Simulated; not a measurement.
# Be2Na4F8, PBE: a self-consistent calculation at fixed positions

Program: an electronic-structure code (development build), plane waves with its own PAW datasets. The cell is a known structure type with other elements put in, at an estimated volume. It was generated, and needn't be a real material.

## Input

Lengths are in Å, energies in eV and positions fractional. Keys for the starting density, mixing and convergence are left out.

```yaml
crystal:
  lattice:
    - [3.259353, 0.0, 0.0]
    - [0.0, 9.296166, 0.0]
    - [-0.274212, 0.0, 5.50818]
  atoms:
    - { symbol: Be, position: [0.0, 0.0, 0.0] }
    - { symbol: Be, position: [0.0, 0.5, 0.5] }
    - { symbol: Na, position: [0.5128, 0.1826, 0.4272] }
    - { symbol: Na, position: [0.4872, 0.6826, 0.0728] }
    - { symbol: Na, position: [0.4872, 0.8174, 0.5728] }
    - { symbol: Na, position: [0.5128, 0.3174, 0.9272] }
    - { symbol: F, position: [0.5627, 0.4507, 0.2619] }
    - { symbol: F, position: [0.4373, 0.9507, 0.2381] }
    - { symbol: F, position: [0.4373, 0.5493, 0.7381] }
    - { symbol: F, position: [0.5627, 0.0493, 0.7619] }
    - { symbol: F, position: [0.0061, 0.1922, 0.1367] }
    - { symbol: F, position: [0.9939, 0.6922, 0.3633] }
    - { symbol: F, position: [0.9939, 0.8078, 0.8633] }
    - { symbol: F, position: [0.0061, 0.3078, 0.6367] }
kpoints:
  mp_grid: { grid: [6, 2, 3], shift: [0.5, 0.0, 0.0] }
magnetization:
  spin_polarized: false
scf:
  occupations: { method: cold, width: 0.0368 }
  lower_state_search: "off"
hamiltonian:
  pseudopotentials: { kind: paw }
  xc: pbe
basis:
  ecutwfc: 420
```

## Result

- Free energy: -12612.8727 eV per cell, -900.9195 eV per atom (its zero depends on the PAW datasets)
- Energy extrapolated to zero smearing: -12612.8727 eV per cell
- Valence electrons: 96
- k-points at the start of the run: 18
- Spin: not polarised

Electrons near each atom are the smooth valence density's integral over a sphere (radii in Å: Be 1.31, Na 1.40, F 0.96). The spheres may overlap, only waves up to 11 Å⁻¹ are summed, and the values aren't ionic charges.

| Atom | Electrons |
|---|---|
| Be 1 | 1.58 |
| Be 2 | 1.58 |
| Na 3 | 8.46 |
| Na 4 | 8.46 |
| Na 5 | 8.46 |
| Na 6 | 8.46 |
| F 7 | 6.68 |
| F 8 | 6.68 |
| F 9 | 6.68 |
| F 10 | 6.68 |
| F 11 | 6.71 |
| F 12 | 6.71 |
| F 13 | 6.71 |
| F 14 | 6.71 |

Long-wave Fourier components of the smooth valence density, as its integral over the cell times exp(-iG·r), in electrons:

| h k l | d, Å | Re | Im |
|---|---|---|---|
| 0 1 1 | 4.739 | -1.66 | 0.00 |
| 0 1 -1 | 4.739 | -1.66 | 0.00 |
| 0 2 0 | 4.648 | -16.9 | 0.00 |
| 0 2 1 | 3.552 | -7.66 | 0.00 |
| 0 2 -1 | 3.552 | 7.66 | 0.00 |
| 1 0 0 | 3.255 | -24.9 | 0.00 |
| 1 1 0 | 3.072 | 3.83 | 0.00 |
| 1 -1 0 | 3.072 | -3.83 | 0.00 |
| 0 0 2 | 2.754 | -7.73 | 0.00 |
| 1 1 -1 | 2.738 | 21.0 | 0.00 |
| 1 -1 -1 | 2.738 | 21.0 | 0.00 |
| 0 3 1 | 2.701 | 11.1 | 0.00 |
| 0 3 -1 | 2.701 | 11.1 | 0.00 |
| 1 2 0 | 2.666 | -13.8 | 0.00 |

This state isn't known to be the ground state.
